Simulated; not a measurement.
# InHg, PBE: a self-consistent calculation at fixed positions

Program: an electronic-structure code (development build), plane waves with its own PAW datasets. The cell is strained, with displaced atoms. It was generated, and needn't be a real material.

## Input

Lengths are in Å, energies in eV and positions fractional. Keys for the starting density, mixing and convergence are left out.

```yaml
crystal:
  lattice:
    - [1.812486, 3.101181, 0.064776]
    - [-1.799396, 3.093623, -0.002991]
    - [0.077843, -2.021662, 4.23549]
  atoms:
    - { symbol: In, position: [0.488549, 0.50527, 0.513862] }
    - { symbol: Hg, position: [0.929323, 0.06923, 0.020688] }
kpoints:
  mp_grid: { grid: [6, 6, 4], shift: [0.0, 0.5, 0.5] }
magnetization:
  spin_polarized: false
scf:
  occupations: { method: fermi_dirac }
  lower_state_search: "off"
hamiltonian:
  pseudopotentials: { kind: paw }
  xc: pbe
basis:
  ecutwfc: 420
```

## Result

- Free energy: -19411.1462 eV per cell, -9705.5731 eV per atom (its zero depends on the PAW datasets)
- Energy extrapolated to zero smearing: -19411.1333 eV per cell
- Valence electrons: 33
- k-points at the start of the run: 72
- Spin: not polarised

Electrons near each atom are the smooth valence density's integral over a sphere (radii in Å: In 1.40, Hg 1.40). The spheres may overlap, only waves up to 11 Å⁻¹ are summed, and the values aren't ionic charges.

| Atom | Electrons |
|---|---|
| In 1 | 11.44 |
| Hg 2 | 18.64 |

Long-wave Fourier components of the smooth valence density, as its integral over the cell times exp(-iG·r), in electrons:

| h k l | d, Å | Re | Im |
|---|---|---|---|
| 0 0 1 | 4.253 | 5.90 | -1.19 |
| 1 0 0 | 3.065 | 3.82 | 4.92 |
| 0 1 0 | 3.009 | 3.80 | -5.03 |
| 1 1 -1 | 2.996 | 4.89 | 0.79 |
| 0 1 -1 | 2.824 | 18.4 | -3.17 |
| 1 1 0 | 2.808 | 18.9 | 0.38 |
| 1 0 -1 | 2.759 | 16.6 | 7.39 |
| 1 0 1 | 2.281 | 14.5 | 2.80 |
| 0 1 1 | 2.203 | 12.9 | -5.42 |
| 1 1 -2 | 2.200 | 13.8 | 3.51 |
| 0 0 2 | 2.127 | 13.3 | -3.07 |
| 0 1 -2 | 1.996 | 2.90 | -1.99 |
| 1 1 1 | 1.989 | 2.90 | -0.70 |
| 1 0 -2 | 1.936 | 1.21 | 3.64 |

This state isn't known to be the ground state.
